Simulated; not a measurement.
# Mn2Sc2O4, a composed functional: a self-consistent calculation at fixed positions

Program: an electronic-structure code (development build), plane waves with its own PAW datasets. The cell is a known structure type with other elements put in, at an estimated volume. It was generated, and needn't be a real material.

## Input

Lengths are in Å, energies in eV and positions fractional. Keys for the starting density, mixing and convergence are left out.

```yaml
crystal:
  lattice:
    - [3.23624547, 0.0, 0.0]
    - [-1.61812324, 2.80267418, 0.0]
    - [0.0, 0.0, 11.44392595]
  atoms:
    - { symbol: Mn, position: [0.3333, 0.6667, 0.25] }
    - { symbol: Mn, position: [0.6666, 0.3333, 0.75] }
    - { symbol: Sc, position: [0.0, 0.0, 0.0] }
    - { symbol: Sc, position: [0.0, 0.0, 0.5] }
    - { symbol: O, position: [0.3333, 0.6667, 0.08969] }
    - { symbol: O, position: [0.6666, 0.3333, 0.58969] }
    - { symbol: O, position: [0.3333, 0.6667, 0.41031] }
    - { symbol: O, position: [0.6667, 0.3334, 0.91031] }
kpoints:
  mp_grid: { grid: [6, 6, 2], shift: [0.0, 0.0, 0.0] }
magnetization:
  spin_polarized: false
scf:
  occupations: { method: fermi_dirac }
  lower_state_search: "off"
hamiltonian:
  pseudopotentials: { kind: paw }
  xc: { exchange: r2scan, correlation: pbesol }
basis:
  ecutwfc: 500
```

## Result

- Free energy: -14389.3961 eV per cell, -1798.6745 eV per atom (its zero depends on the PAW datasets)
- Energy extrapolated to zero smearing: -14389.1251 eV per cell
- Valence electrons: 76
- k-points at the start of the run: 40
- Spin: not polarised

Electrons near each atom are the smooth valence density's integral over a sphere (radii in Å: Mn 1.40, Sc 1.40, O 0.95). The spheres may overlap, only waves up to 11 Å⁻¹ are summed, and the values aren't ionic charges.

| Atom | Electrons |
|---|---|
| Mn 1 | 14.81 |
| Mn 2 | 14.81 |
| Sc 3 | 9.92 |
| Sc 4 | 9.91 |
| O 5 | 5.84 |
| O 6 | 5.84 |
| O 7 | 5.84 |
| O 8 | 5.84 |

Long-wave Fourier components of the smooth valence density, as its integral over the cell times exp(-iG·r), in electrons:

| h k l | d, Å | Re | Im |
|---|---|---|---|
| 0 0 2 | 5.722 | 0.93 | 0.00 |
| 0 0 4 | 2.861 | 21.5 | 0.00 |
| 0 1 0 | 2.803 | -6.68 | 0.00 |
| 1 -1 0 | 2.803 | -6.69 | -0.01 |
| 1 0 0 | 2.803 | -6.69 | 0.00 |
| 0 1 1 | 2.722 | 24.5 | 0.00 |
| 0 1 -1 | 2.722 | -24.5 | 0.00 |
| 1 -1 1 | 2.722 | 24.5 | 0.01 |
| 1 -1 -1 | 2.722 | -24.5 | -0.01 |
| 1 0 1 | 2.722 | -24.5 | -0.01 |
| 1 0 -1 | 2.722 | 24.5 | 0.01 |
| 0 1 2 | 2.517 | 16.4 | 0.00 |
| 0 1 -2 | 2.517 | 16.4 | 0.00 |
| 1 -1 2 | 2.517 | 16.4 | 0.00 |

This state isn't known to be the ground state.
